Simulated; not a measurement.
# N2W2, a composed functional: a self-consistent calculation at fixed positions

Program: an electronic-structure code (development build), plane waves with its own PAW datasets. The cell is disordered. It was generated, and needn't be a real material.

## Input

Lengths are in Å, energies in eV and positions fractional. Keys for the starting density, mixing and convergence are left out.

```yaml
crystal:
  lattice:
    - [3.557413, 0.653073, -0.088893]
    - [-0.617148, 3.102462, 0.460516]
    - [-0.308618, -0.405418, 3.238962]
  atoms:
    - { symbol: "N", position: [0.831466, 0.447731, 0.367629] }
    - { symbol: "N", position: [0.403544, 0.410646, 0.903999] }
    - { symbol: W, position: [0.951953, 0.768142, 0.874165] }
    - { symbol: W, position: [0.408267, 0.055639, 0.419928] }
kpoints:
  mp_grid: { grid: [5, 6, 6], shift: [0.5, 0.5, 0.5] }
magnetization:
  spin_polarized: false
scf:
  occupations: { method: fermi_dirac }
  lower_state_search: "off"
hamiltonian:
  pseudopotentials: { kind: paw }
  xc: { exchange: b88, correlation: pbe }
basis:
  ecutwfc: 420
```

## Result

- Free energy: -21607.4141 eV per cell, -5401.8535 eV per atom (its zero depends on the PAW datasets)
- Energy extrapolated to zero smearing: -21607.3830 eV per cell
- Valence electrons: 38
- k-points at the start of the run: 90
- Spin: not polarised

Electrons near each atom are the smooth valence density's integral over a sphere (radii in Å: N 1.02, W 1.40). The spheres may overlap, only waves up to 11 Å⁻¹ are summed, and the values aren't ionic charges.

| Atom | Electrons |
|---|---|
| N 1 | 5.22 |
| N 2 | 5.23 |
| W 3 | 13.63 |
| W 4 | 13.59 |

Long-wave Fourier components of the smooth valence density, as the integral over the cell of the density times exp(-iG·r), in electrons:

| h k l | d, Å | Re | Im |
|---|---|---|---|
| 1 0 0 | 3.583 | -0.22 | -1.04 |
| 0 0 1 | 3.244 | -0.86 | 1.26 |
| 0 1 0 | 3.194 | 2.05 | 2.15 |
| 1 0 -1 | 2.590 | 5.76 | -3.19 |
| 1 -1 0 | 2.399 | -0.43 | -11.2 |
| 1 1 0 | 2.369 | -5.74 | 3.97 |
| 0 1 1 | 2.321 | -8.48 | 3.29 |
| 1 0 1 | 2.255 | 4.48 | 3.82 |
| 0 1 -1 | 2.234 | 0.28 | 5.65 |
| 1 -1 -1 | 2.052 | 6.38 | -3.58 |
| 1 1 -1 | 1.974 | 9.40 | 4.33 |
| 1 1 1 | 1.858 | -1.78 | 7.23 |
| 1 -1 1 | 1.826 | 4.78 | 4.87 |
| 2 0 0 | 1.791 | 3.32 | 7.44 |

This state isn't known to be the ground state.
